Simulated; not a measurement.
# Ge3Zn3Li3, PBE: a self-consistent calculation at fixed positions

Program: an electronic-structure code (development build), plane waves with its own PAW datasets. The cell matches entry 1528670 of the Crystallography Open Database, at 1.037 times its volume per atom.

## Input

Lengths are in Å, energies in eV and positions fractional. Keys for the starting density, mixing and convergence are left out.

```yaml
crystal:
  lattice:
    - [2.164648, 3.749276, 0.0]
    - [-2.164648, 3.749276, 0.0]
    - [0.0, 0.0, 9.478703]
  atoms:
    - { symbol: Ge, position: [0.0, 0.0, 0.0] }
    - { symbol: Zn, position: [0.0, 0.0, 0.29483] }
    - { symbol: Zn, position: [0.0, 0.0, 0.70517] }
    - { symbol: Li, position: [0.3333, 0.3334, 0.5] }
    - { symbol: Zn, position: [0.6667, 0.6666, 0.0] }
    - { symbol: Li, position: [0.3333, 0.3334, 0.16] }
    - { symbol: Li, position: [0.3334, 0.3333, 0.84] }
    - { symbol: Ge, position: [0.6667, 0.6666, 0.36328] }
    - { symbol: Ge, position: [0.6666, 0.6667, 0.63672] }
kpoints:
  mp_grid: { grid: [5, 5, 2], shift: [0.0, 0.0, 0.5] }
magnetization:
  spin_polarized: false
scf:
  occupations: { method: fermi_dirac }
  lower_state_search: "off"
hamiltonian:
  pseudopotentials: { kind: paw }
  xc: pbe
basis:
  ecutwfc: 420
```

## Result

- Free energy: -23458.2896 eV per cell, -2606.4766 eV per atom (its zero depends on the PAW datasets)
- Energy extrapolated to zero smearing: -23458.2659 eV per cell
- Valence electrons: 87
- k-points at the start of the run: 25
- Spin: not polarised

Electrons near each atom are the smooth valence density's integral over a sphere (radii in Å: Ge 1.40, Zn 1.40, Li 1.40). The spheres may overlap, only waves up to 11 Å⁻¹ are summed, and the values aren't ionic charges.

| Atom | Electrons |
|---|---|
| Ge 1 | 13.05 |
| Zn 2 | 11.25 |
| Zn 3 | 11.25 |
| Li 4 | 2.64 |
| Zn 5 | 11.35 |
| Li 6 | 2.56 |
| Li 7 | 2.56 |
| Ge 8 | 12.97 |
| Ge 9 | 12.97 |

Long-wave Fourier components of the smooth valence density, as the integral over the cell of the density times exp(-iG·r), in electrons:

| h k l | d, Å | Re | Im |
|---|---|---|---|
| 0 0 1 | 9.479 | 1.18 | 0.00 |
| 0 0 2 | 4.739 | 1.64 | 0.00 |
| 0 1 0 | 3.749 | 11.0 | 21.5 |
| 1 0 0 | 3.749 | 11.0 | 21.5 |
| 1 1 0 | 3.749 | 11.0 | -21.5 |
| 0 1 1 | 3.486 | 7.70 | -4.12 |
| 0 1 -1 | 3.486 | 7.70 | -4.13 |
| 1 0 1 | 3.486 | 7.71 | -4.13 |
| 1 0 -1 | 3.486 | 7.70 | -4.12 |
| 1 1 1 | 3.486 | 7.70 | 4.13 |
| 1 1 -1 | 3.486 | 7.70 | 4.13 |
| 0 0 3 | 3.160 | 42.9 | 0.00 |
| 0 1 2 | 2.940 | -7.39 | 4.54 |
| 0 1 -2 | 2.940 | -7.39 | 4.55 |

This state isn't known to be the ground state.
